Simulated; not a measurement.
# LaHg2, PBE: a self-consistent calculation at fixed positions

Program: an electronic-structure code (development build), plane waves with its own PAW datasets. The cell is a known structure type with other elements put in, then strained and with its atoms displaced. It was generated, and needn't be a real material.

## Input

Lengths are in Å, energies in eV and positions fractional. Keys for the starting density, mixing and convergence are left out.

```yaml
crystal:
  lattice:
    - [2.448195, 4.042641, -0.041012]
    - [-2.528234, 4.088851, 0.043769]
    - [-0.066932, 0.001256, 3.932259]
  atoms:
    - { symbol: La, position: [0.915574, 0.036059, 0.938528] }
    - { symbol: Hg, position: [0.391628, 0.314969, 0.506305] }
    - { symbol: Hg, position: [0.766169, 0.61722, 0.605286] }
kpoints:
  mp_grid: { grid: [4, 4, 5], shift: [0.0, 0.5, 0.5] }
magnetization:
  spin_polarized: false
scf:
  occupations: { method: fermi_dirac }
  lower_state_search: "off"
hamiltonian:
  pseudopotentials: { kind: paw }
  xc: pbe
basis:
  ecutwfc: 420
```

## Result

- Free energy: -33876.7914 eV per cell, -11292.2638 eV per atom (its zero depends on the PAW datasets)
- Energy extrapolated to zero smearing: -33876.7528 eV per cell
- Valence electrons: 51
- k-points at the start of the run: 40
- Spin: not polarised

Electrons near each atom are the smooth valence density's integral over a sphere (radii in Å: La 1.40, Hg 1.40). The spheres may overlap, only waves up to 11 Å⁻¹ are summed, and the values aren't ionic charges.

| Atom | Electrons |
|---|---|
| La 1 | 8.35 |
| Hg 2 | 18.79 |
| Hg 3 | 18.84 |

Long-wave Fourier components of the smooth valence density, as its integral over the cell times exp(-iG·r), in electrons:

| h k l | d, Å | Re | Im |
|---|---|---|---|
| 0 1 0 | 4.279 | -11.6 | -5.30 |
| 1 0 0 | 4.207 | -5.13 | 8.95 |
| 1 1 0 | 4.065 | -9.72 | 6.33 |
| 0 0 1 | 3.930 | -21.4 | 12.1 |
| 0 1 1 | 2.938 | 11.1 | -0.38 |
| 1 0 -1 | 2.914 | 19.4 | -1.79 |
| 0 1 -1 | 2.853 | 19.1 | 8.21 |
| 1 0 1 | 2.832 | 3.48 | 1.37 |
| 1 1 1 | 2.826 | 17.2 | -8.47 |
| 1 1 -1 | 2.825 | 9.24 | 0.04 |
| 1 -1 0 | 2.487 | 17.2 | -11.2 |
| 1 2 0 | 2.399 | 22.2 | -1.18 |
| 2 1 0 | 2.361 | 15.2 | -11.7 |
| 0 2 0 | 2.140 | -3.41 | -3.07 |

This state isn't known to be the ground state.
